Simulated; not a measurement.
# Pt3La3Pb3, PBE with spin-orbit coupling: a self-consistent calculation at fixed positions

Program: an electronic-structure code (development build), plane waves with its own PAW datasets. The cell is a known structure type with other elements put in, at an estimated volume. It was generated, and needn't be a real material.

## Input

Lengths are in Å, energies in eV and positions fractional. Keys for the starting density, mixing and convergence are left out.

```yaml
crystal:
  lattice:
    - [8.027432, 0.0, 0.0]
    - [-4.013716, 6.951964, 0.0]
    - [0.0, 0.0, 4.019549]
  atoms:
    - { symbol: Pt, position: [0.3333, 0.6667, 0.0] }
    - { symbol: Pt, position: [0.6667, 0.3333, 0.0] }
    - { symbol: La, position: [0.585, 0.0, 0.5] }
    - { symbol: La, position: [0.415, 0.415, 0.5] }
    - { symbol: La, position: [0.0, 0.585, 0.5] }
    - { symbol: Pt, position: [0.0, 0.0, 0.5] }
    - { symbol: Pb, position: [0.245, 0.0, 0.0] }
    - { symbol: Pb, position: [0.755, 0.755, 0.0] }
    - { symbol: Pb, position: [0.0, 0.245, 0.0] }
kpoints:
  mp_grid: { grid: [3, 3, 5], shift: [0.0, 0.0, 0.0] }
magnetization:
  noncollinear: true
  spin_orbit: true
scf:
  occupations: { method: fermi_dirac }
hamiltonian:
  pseudopotentials: { kind: paw_fr }
  xc: pbe
basis:
  ecutwfc: 420
```

## Result

- Free energy: -92281.9792 eV per cell, -10253.5532 eV per atom (its zero depends on the PAW datasets)
- Energy extrapolated to zero smearing: -92281.9214 eV per cell
- Valence electrons: 129
- k-points at the start of the run: 12
- Spin: spinor wavefunctions, with every site's spin moment under 0.01 μB

Electrons near each atom are the smooth valence density's integral over a sphere (radii in Å: Pt 1.40, La 1.40, Pb 1.40). The spheres may overlap, only waves up to 11 Å⁻¹ are summed, and the values aren't ionic charges.

| Atom | Electrons |
|---|---|
| Pt 1 | 16.93 |
| Pt 2 | 16.93 |
| La 3 | 8.22 |
| La 4 | 8.22 |
| La 5 | 8.22 |
| Pt 6 | 17.04 |
| Pb 7 | 12.19 |
| Pb 8 | 12.20 |
| Pb 9 | 12.19 |

Long-wave Fourier components of the smooth valence density, as the integral over the cell of the density times exp(-iG·r), in electrons:

| h k l | d, Å | Re | Im |
|---|---|---|---|
| 0 1 0 | 6.952 | 6.62 | 0.00 |
| 1 0 0 | 6.952 | 6.62 | 0.00 |
| 1 -1 0 | 6.952 | 6.60 | 0.00 |
| 0 0 1 | 4.019 | 24.5 | 0.00 |
| 1 1 0 | 4.014 | 24.1 | -7.32 |
| 1 -2 0 | 4.014 | 24.1 | -7.32 |
| 2 -1 0 | 4.014 | 24.1 | 7.32 |
| 0 1 1 | 3.480 | -11.9 | 0.00 |
| 0 1 -1 | 3.480 | -11.9 | 0.00 |
| 1 0 1 | 3.480 | -11.9 | 0.00 |
| 1 0 -1 | 3.480 | -11.9 | 0.00 |
| 1 -1 1 | 3.480 | -11.9 | 0.00 |
| 1 -1 -1 | 3.480 | -11.9 | 0.00 |
| 0 2 0 | 3.476 | 1.17 | 0.00 |

This state isn't known to be the ground state.
